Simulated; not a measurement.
# S6La2, r2SCAN: a self-consistent calculation at fixed positions

Program: an electronic-structure code (development build), plane waves with its own PAW datasets. The cell is a known structure type with other elements put in, then strained and with its atoms displaced. It was generated, and needn't be a real material.

## Input

Lengths are in Å, energies in eV and positions fractional. Keys for the starting density, mixing and convergence are left out.

```yaml
crystal:
  lattice:
    - [6.97572, -0.016834, 0.035473]
    - [-3.502439, 6.121561, 0.006756]
    - [0.02025, 0.016145, 4.015307]
  atoms:
    - { symbol: S, position: [0.392277, 0.316043, 0.250553] }
    - { symbol: S, position: [0.098179, 0.401501, 0.763549] }
    - { symbol: S, position: [0.71759, 0.099311, 0.274529] }
    - { symbol: S, position: [0.615567, 0.699635, 0.723937] }
    - { symbol: S, position: [0.910924, 0.59869, 0.255344] }
    - { symbol: S, position: [0.296705, 0.895177, 0.760776] }
    - { symbol: La, position: [0.336597, 0.695167, 0.239677] }
    - { symbol: La, position: [0.672587, 0.339265, 0.743526] }
kpoints:
  mp_grid: { grid: [3, 3, 5], shift: [0.0, 0.0, 0.5] }
magnetization:
  spin_polarized: false
scf:
  occupations: { method: fermi_dirac }
  lower_state_search: "off"
hamiltonian:
  pseudopotentials: { kind: paw }
  xc: r2scan
basis:
  ecutwfc: 500
```

## Result

- Free energy: -17968.5522 eV per cell, -2246.0690 eV per atom (its zero depends on the PAW datasets)
- Energy extrapolated to zero smearing: -17968.4358 eV per cell
- Valence electrons: 58
- k-points at the start of the run: 23
- Spin: not polarised

Electrons near each atom are the smooth valence density's integral over a sphere (radii in Å: S 1.32, La 1.40). The spheres may overlap, only waves up to 11 Å⁻¹ are summed, and the values aren't ionic charges.

| Atom | Electrons |
|---|---|
| S 1 | 5.19 |
| S 2 | 5.19 |
| S 3 | 5.25 |
| S 4 | 5.19 |
| S 5 | 5.31 |
| S 6 | 5.38 |
| La 7 | 8.58 |
| La 8 | 8.50 |

Long-wave Fourier components of the smooth valence density, as its integral over the cell times exp(-iG·r), in electrons:

| h k l | d, Å | Re | Im |
|---|---|---|---|
| 0 1 0 | 6.113 | -10.8 | 1.12 |
| 1 -1 0 | 6.071 | -11.9 | 0.03 |
| 1 0 0 | 6.046 | -9.87 | 0.28 |
| 0 0 1 | 4.015 | -0.61 | -0.05 |
| 1 -2 0 | 3.526 | 2.79 | 2.58 |
| 1 1 0 | 3.511 | 4.14 | -1.16 |
| 2 -1 0 | 3.488 | 2.63 | 0.71 |
| 0 1 1 | 3.368 | 2.54 | -0.43 |
| 1 0 1 | 3.365 | -2.43 | -1.66 |
| 1 -1 1 | 3.357 | 2.62 | 0.47 |
| 0 1 -1 | 3.344 | -2.87 | 0.85 |
| 1 -1 -1 | 3.342 | -3.38 | -0.34 |
| 1 0 -1 | 3.325 | 3.31 | -1.60 |
| 0 2 0 | 3.057 | -5.58 | 1.54 |

This state isn't known to be the ground state.
